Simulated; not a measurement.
# O2, a composed functional: a self-consistent calculation at fixed positions

Program: an electronic-structure code (development build), plane waves with its own PAW datasets. The system is an isolated atom, molecule or cluster in a periodic box.

## Input

Lengths are in Å, energies in eV and positions fractional. Keys for the starting density, mixing and convergence are left out.

```yaml
crystal:
  lattice:
    - [9.539257, 0.0, 0.0]
    - [0.0, 9.467767, 0.0]
    - [0.0, 0.0, 13.104367]
  atoms:
    - { symbol: O, position: [0.381821, 0.992241, 0.918403] }
    - { symbol: O, position: [0.402806, 0.003589, 0.820028] }
kpoints:
  mp_grid: { grid: [1, 1, 1], shift: [0.0, 0.0, 0.0] }
magnetization:
  spin_polarized: false
scf:
  occupations: { method: fermi_dirac }
  lower_state_search: "off"
hamiltonian:
  pseudopotentials: { kind: paw }
  xc: { exchange: { rpw86: 0.85, rpbe: 0.15 }, correlation: vwn5 }
basis:
  ecutwfc: 420
```

## Result

- Free energy: -1155.1699 eV per cell, -577.5850 eV per atom (its zero depends on the PAW datasets)
- Energy extrapolated to zero smearing: -1155.0313 eV per cell
- Valence electrons: 12
- k-points at the start of the run: 1
- Spin: not polarised

Electrons near each atom are the smooth valence density's integral over a sphere (radii in Å: O 0.95). The spheres may overlap, only waves up to 11 Å⁻¹ are summed, and the values aren't ionic charges.

| Atom | Electrons |
|---|---|
| O 1 | 5.60 |
| O 2 | 5.60 |

Long-wave Fourier components of the smooth valence density, as its integral over the cell times exp(-iG·r), in electrons:

| h k l | d, Å | Re | Im |
|---|---|---|---|
| 0 0 1 | 13.104 | 7.62 | 8.20 |
| 1 0 0 | 9.539 | -8.99 | -7.22 |
| 0 1 0 | 9.468 | 11.5 | 0.15 |
| 1 0 1 | 7.712 | -0.80 | -11.0 |
| 1 0 -1 | 7.712 | -10.4 | 1.52 |
| 0 1 1 | 7.674 | 7.31 | 8.07 |
| 0 1 -1 | 7.674 | 7.35 | -7.70 |
| 1 1 0 | 6.720 | -8.54 | -7.04 |
| 1 -1 0 | 6.720 | -8.76 | -6.85 |
| 0 0 2 | 6.552 | -0.65 | 8.97 |
| 1 1 1 | 5.979 | -0.63 | -10.7 |
| 1 1 -1 | 5.979 | -9.91 | 1.32 |
| 1 -1 1 | 5.979 | -0.90 | -10.4 |
| 1 -1 -1 | 5.979 | -10.1 | 1.62 |

This state isn't known to be the ground state.
